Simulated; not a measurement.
# La2S2F2Ag2, a composed functional: a self-consistent calculation at fixed positions

Program: an electronic-structure code (development build), plane waves with its own PAW datasets. The cell is a known structure type with other elements put in, at an estimated volume. It was generated, and needn't be a real material.

## Input

Lengths are in Å, energies in eV and positions fractional. Keys for the starting density, mixing and convergence are left out.

```yaml
crystal:
  lattice:
    - [4.089462, 0.0, 0.0]
    - [0.0, 4.089462, 0.0]
    - [0.0, 0.0, 9.113055]
  atoms:
    - { symbol: La, position: [0.25, 0.25, 0.13612] }
    - { symbol: La, position: [0.75, 0.75, 0.86388] }
    - { symbol: S, position: [0.25, 0.25, 0.69432] }
    - { symbol: S, position: [0.75, 0.75, 0.30568] }
    - { symbol: F, position: [0.75, 0.25, 0.0] }
    - { symbol: F, position: [0.25, 0.75, 0.0] }
    - { symbol: Ag, position: [0.75, 0.25, 0.5] }
    - { symbol: Ag, position: [0.25, 0.75, 0.5] }
kpoints:
  mp_grid: { grid: [3, 3, 1], shift: [0, 0, 0] }
magnetization:
  spin_polarized: false
scf:
  occupations: { method: fermi_dirac }
hamiltonian:
  pseudopotentials: { kind: paw }
  xc: { preset: r2scan0, exx: 0.333 }
basis:
  ecutwfc: 500
```

## Result

The hybrid ran on the mesh above. Its free energy and density were then corrected to a 5×5×2 mesh, by adding the change that an r2SCAN run showed between the two meshes.

- Free energy: -31174.3793 eV per cell, -3896.7974 eV per atom (its zero depends on the PAW datasets)
- Valence electrons: 86
- k-points at the start of the run: 3
- Spin: not polarised

Electrons near each atom are the smooth valence density's integral over a sphere (radii in Å: La 1.40, S 1.32, F 0.96, Ag 1.40). The spheres may overlap, only waves up to 11 Å⁻¹ are summed, and the values aren't ionic charges.

| Atom | Electrons |
|---|---|
| La 1 | 8.12 |
| La 2 | 8.12 |
| S 3 | 5.32 |
| S 4 | 5.32 |
| F 5 | 6.86 |
| F 6 | 6.86 |
| Ag 7 | 18.09 |
| Ag 8 | 18.09 |

Long-wave Fourier components of the smooth valence density, as its integral over the cell times exp(-iG·r), in electrons:

| h k l | d, Å | Re | Im |
|---|---|---|---|
| 0 0 1 | 9.113 | -13.9 | 0.00 |
| 0 0 2 | 4.556 | 35.6 | 0.00 |
| 0 1 1 | 3.731 | -1.31 | 0.00 |
| 0 1 -1 | 3.731 | 1.31 | 0.00 |
| 1 0 1 | 3.731 | -1.31 | 0.00 |
| 1 0 -1 | 3.731 | 1.31 | 0.00 |
| 0 1 2 | 3.043 | -11.3 | 0.00 |
| 0 1 -2 | 3.043 | 11.3 | 0.00 |
| 1 0 2 | 3.043 | -11.3 | 0.00 |
| 1 0 -2 | 3.043 | 11.3 | 0.00 |
| 0 0 3 | 3.038 | -16.7 | 0.00 |
| 1 1 0 | 2.892 | 23.0 | 0.00 |
| 1 -1 0 | 2.892 | -23.0 | 0.00 |
| 1 1 1 | 2.756 | -16.3 | 0.00 |

This state isn't known to be the ground state.
